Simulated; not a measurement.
# VO, PBE: a self-consistent calculation at fixed positions

Program: an electronic-structure code (development build), plane waves with its own PAW datasets. The cell is a known structure type with other elements put in, at an estimated volume. It was generated, and needn't be a real material.

## Input

Lengths are in Å, energies in eV and positions fractional. Keys for the starting density, mixing and convergence are left out.

```yaml
crystal:
  lattice:
    - [0.0, 2.21272093, 2.21272093]
    - [2.21272093, 0.0, 2.21272093]
    - [2.21272093, 2.21272093, 0.0]
  atoms:
    - { symbol: V, position: [0.0, 0.0, 0.0], spin: 3.0 }
    - { symbol: O, position: [0.5, 0.5, 0.5] }
kpoints:
  mp_grid: { grid: [7, 7, 7], shift: [0.0, 0.0, 0.0] }
magnetization:
  spin_polarized: true
scf:
  occupations: { method: fermi_dirac, width: 0.0142 }
hamiltonian:
  pseudopotentials: { kind: paw }
  xc: pbe
basis:
  ecutwfc: 420
```

## Result

- Free energy: -3480.1249 eV per cell, -1740.0625 eV per atom (its zero depends on the PAW datasets)
- Energy extrapolated to zero smearing: -3480.1245 eV per cell
- Valence electrons: 19
- k-points at the start of the run: 20
- Spin: collinear
- Total spin moment of the cell: about 2.6 μB

Electrons near each atom are the smooth valence density's integral over a sphere (radii in Å: V 1.40, O 0.95). The spheres may overlap, only waves up to 11 Å⁻¹ are summed, and the values aren't ionic charges. The spin moments are the program's own, from other spheres that don't overlap.

| Atom | Electrons | Spin moment, μB |
|---|---|---|
| V 1 | 12.17 | 2.00 |
| O 2 | 5.68 | 0.08 |

Long-wave Fourier components of the smooth valence density, as its integral over the cell times exp(-iG·r), in electrons:

| h k l | d, Å | Re | Im |
|---|---|---|---|
| 0 0 1 | 2.555 | 3.47 | 0.00 |
| 0 1 0 | 2.555 | 3.47 | 0.00 |
| 1 0 0 | 2.555 | 3.47 | 0.00 |
| 1 1 1 | 2.555 | 3.47 | 0.00 |
| 0 1 1 | 2.213 | 9.89 | 0.00 |
| 1 0 1 | 2.213 | 9.89 | 0.00 |
| 1 1 0 | 2.213 | 9.89 | 0.00 |
| 0 1 -1 | 1.565 | 6.07 | 0.00 |
| 1 0 -1 | 1.565 | 6.07 | 0.00 |
| 1 1 2 | 1.565 | 6.07 | 0.00 |
| 1 -1 0 | 1.565 | 6.07 | 0.00 |
| 1 2 1 | 1.565 | 6.07 | 0.00 |
| 2 1 1 | 1.565 | 6.07 | 0.00 |
| 1 1 -1 | 1.334 | 1.64 | 0.00 |

This state isn't known to be the ground state.
